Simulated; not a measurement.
# ScAu2Al, r2SCAN: a self-consistent calculation at fixed positions

Program: an electronic-structure code (development build), plane waves with its own PAW datasets. The cell is a known structure type with other elements put in, at an estimated volume. It was generated, and needn't be a real material.

## Input

Lengths are in Å, energies in eV and positions fractional. Keys for the starting density, mixing and convergence are left out.

```yaml
crystal:
  lattice:
    - [0.0, 3.160441, 3.160441]
    - [3.160441, 0.0, 3.160441]
    - [3.160441, 3.160441, 0.0]
  atoms:
    - { symbol: Sc, position: [0.5, 0.5, 0.5] }
    - { symbol: Au, position: [0.25, 0.25, 0.25] }
    - { symbol: Au, position: [0.75, 0.75, 0.75] }
    - { symbol: Al, position: [0.0, 0.0, 0.0] }
kpoints:
  mp_grid: { grid: [5, 5, 5], shift: [0.0, 0.0, 0.0] }
magnetization:
  spin_polarized: false
scf:
  occupations: { method: cold, width: 0.013 }
  lower_state_search: "off"
hamiltonian:
  pseudopotentials: { kind: paw }
  xc: r2scan
basis:
  ecutwfc: 500
```

## Result

- Free energy: -29010.6420 eV per cell, -7252.6605 eV per atom (its zero depends on the PAW datasets)
- Energy extrapolated to zero smearing: -29010.6419 eV per cell
- Valence electrons: 52
- k-points at the start of the run: 10
- Spin: not polarised

Electrons near each atom are the smooth valence density's integral over a sphere (radii in Å: Sc 1.40, Au 1.40, Al 1.40). The spheres may overlap, only waves up to 11 Å⁻¹ are summed, and the values aren't ionic charges.

| Atom | Electrons |
|---|---|
| Sc 1 | 9.85 |
| Au 2 | 18.16 |
| Au 3 | 18.16 |
| Al 4 | 2.24 |

Long-wave Fourier components of the smooth valence density, as its integral over the cell times exp(-iG·r), in electrons:

| h k l | d, Å | Re | Im |
|---|---|---|---|
| 0 0 1 | 3.649 | -6.40 | 0.00 |
| 0 1 0 | 3.649 | -6.40 | 0.00 |
| 1 0 0 | 3.649 | -6.40 | 0.00 |
| 1 1 1 | 3.649 | -6.40 | 0.00 |
| 0 1 1 | 3.160 | -17.3 | 0.00 |
| 1 0 1 | 3.160 | -17.3 | 0.00 |
| 1 1 0 | 3.160 | -17.3 | 0.00 |
| 0 1 -1 | 2.235 | 21.3 | 0.00 |
| 1 0 -1 | 2.235 | 21.3 | 0.00 |
| 1 1 2 | 2.235 | 21.3 | 0.00 |
| 1 2 1 | 2.235 | 21.3 | 0.00 |
| 1 -1 0 | 2.235 | 21.3 | 0.00 |
| 2 1 1 | 2.235 | 21.3 | 0.00 |
| 0 1 2 | 1.906 | -3.96 | 0.00 |

This state isn't known to be the ground state.
